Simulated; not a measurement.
# La2S2F2, r2SCAN0: a self-consistent calculation at fixed positions

Program: an electronic-structure code (development build), plane waves with its own PAW datasets. The cell is strained, with displaced atoms. It was generated, and needn't be a real material.

## Input

Lengths are in Å, energies in eV and positions fractional. Keys for the starting density, mixing and convergence are left out.

```yaml
crystal:
  lattice:
    - [4.065141, 0.006982, -0.009342]
    - [0.006982, 4.07491, 0.004126]
    - [-0.016181, 0.007147, 7.088308]
  atoms:
    - { symbol: La, position: [0.25993, 0.252858, 0.2053] }
    - { symbol: La, position: [0.742625, 0.750078, 0.771693] }
    - { symbol: S, position: [0.292074, 0.227675, 0.678679] }
    - { symbol: S, position: [0.755242, 0.727031, 0.348989] }
    - { symbol: F, position: [0.77763, 0.266902, 0.00848] }
    - { symbol: F, position: [0.247128, 0.699242, 0.003636] }
kpoints:
  mp_grid: { grid: [3, 3, 2], shift: [0, 0, 0] }
magnetization:
  spin_polarized: false
scf:
  occupations: { method: fermi_dirac }
hamiltonian:
  pseudopotentials: { kind: paw }
  xc: r2scan0
basis:
  ecutwfc: 500
```

## Result

The hybrid ran on the mesh above. Its free energy and density were then corrected to a 5×5×3 mesh, by adding the change that an r2SCAN run showed between the two meshes.

- Free energy: -15973.8608 eV per cell, -2662.3101 eV per atom (its zero depends on the PAW datasets)
- Valence electrons: 48
- k-points at the start of the run: 10
- Spin: not polarised

Electrons near each atom are the smooth valence density's integral over a sphere (radii in Å: La 1.40, S 1.32, F 0.96). The spheres may overlap, only waves up to 11 Å⁻¹ are summed, and the values aren't ionic charges.

| Atom | Electrons |
|---|---|
| La 1 | 8.04 |
| La 2 | 8.04 |
| S 3 | 5.45 |
| S 4 | 5.41 |
| F 5 | 6.79 |
| F 6 | 6.80 |

Long-wave Fourier components of the smooth valence density, as its integral over the cell times exp(-iG·r), in electrons:

| h k l | d, Å | Re | Im |
|---|---|---|---|
| 0 0 1 | 7.088 | 11.6 | 0.21 |
| 0 1 0 | 4.075 | -2.73 | -0.28 |
| 1 0 0 | 4.065 | -0.40 | 0.07 |
| 0 0 2 | 3.544 | -0.66 | -1.65 |
| 0 1 1 | 3.536 | -6.54 | -0.47 |
| 1 0 -1 | 3.533 | 5.11 | -0.47 |
| 0 1 -1 | 3.530 | 1.61 | -2.54 |
| 1 0 1 | 3.519 | -2.38 | -2.30 |
| 1 1 0 | 2.883 | -2.05 | 0.45 |
| 1 -1 0 | 2.873 | 1.51 | 0.51 |
| 1 0 -2 | 2.678 | 7.56 | -0.35 |
| 0 1 2 | 2.677 | -8.79 | -0.30 |
| 1 1 -1 | 2.672 | 10.7 | 1.06 |
| 0 1 -2 | 2.671 | 4.29 | 0.44 |

This state isn't known to be the ground state.
